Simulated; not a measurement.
# CoV2O6, PBE: a self-consistent calculation at fixed positions

Program: an electronic-structure code (development build), plane waves with its own PAW datasets. The cell is strained, with displaced atoms. It was generated, and needn't be a real material.

## Input

Lengths are in Å, energies in eV and positions fractional. Keys for the starting density, mixing and convergence are left out.

```yaml
crystal:
  lattice:
    - [-0.014208, 3.523037, 0.045652]
    - [4.753597, -1.780263, -0.026278]
    - [2.500731, -0.090059, -6.097872]
  atoms:
    - { symbol: Co, position: [0.009238, 0.006116, 0.982175] }
    - { symbol: V, position: [0.849828, 0.616258, 0.650179] }
    - { symbol: V, position: [0.210236, 0.395959, 0.343427] }
    - { symbol: O, position: [0.671637, 0.302574, 0.883147] }
    - { symbol: O, position: [0.370984, 0.709674, 0.101852] }
    - { symbol: O, position: [0.994383, 0.949566, 0.723831] }
    - { symbol: O, position: [0.045921, 0.068178, 0.265962] }
    - { symbol: O, position: [0.693959, 0.375312, 0.434406] }
    - { symbol: O, position: [0.303204, 0.602094, 0.572072] }
kpoints:
  mp_grid: { grid: [6, 4, 3], shift: [0.5, 0.0, 0.5] }
magnetization:
  spin_polarized: false
scf:
  occupations: { method: fermi_dirac }
  lower_state_search: "off"
hamiltonian:
  pseudopotentials: { kind: paw }
  xc: pbe
basis:
  ecutwfc: 420
```

## Result

- Free energy: -14357.2046 eV per cell, -1595.2450 eV per atom (its zero depends on the PAW datasets)
- Energy extrapolated to zero smearing: -14357.1113 eV per cell
- Valence electrons: 79
- k-points at the start of the run: 36
- Spin: not polarised

Electrons near each atom are the smooth valence density's integral over a sphere (radii in Å: Co 1.39, V 1.40, O 0.95). The spheres may overlap, only waves up to 11 Å⁻¹ are summed, and the values aren't ionic charges.

| Atom | Electrons |
|---|---|
| Co 1 | 16.68 |
| V 2 | 14.00 |
| V 3 | 13.81 |
| O 4 | 5.66 |
| O 5 | 5.63 |
| O 6 | 5.65 |
| O 7 | 5.60 |
| O 8 | 5.76 |
| O 9 | 5.80 |

Long-wave Fourier components of the smooth valence density, as its integral over the cell times exp(-iG·r), in electrons:

| h k l | d, Å | Re | Im |
|---|---|---|---|
| 0 0 1 | 6.095 | -0.46 | 2.03 |
| 0 1 1 | 4.455 | 15.9 | 1.47 |
| 0 1 0 | 4.390 | -2.24 | -0.96 |
| 1 0 0 | 3.272 | 20.7 | -2.58 |
| 1 -1 0 | 3.266 | 17.2 | -0.81 |
| 0 1 2 | 3.120 | 27.6 | 2.76 |
| 1 -1 -1 | 3.100 | -8.02 | 2.31 |
| 0 1 -1 | 3.054 | 31.6 | -1.56 |
| 0 0 2 | 3.047 | 5.24 | 1.90 |
| 1 0 1 | 3.035 | -8.32 | 4.36 |
| 1 0 -1 | 2.751 | 19.3 | -3.80 |
| 1 -1 1 | 2.699 | 22.0 | -0.18 |
| 1 -1 -2 | 2.438 | 1.47 | -2.53 |
| 1 0 2 | 2.373 | -0.13 | 1.28 |

This state isn't known to be the ground state.
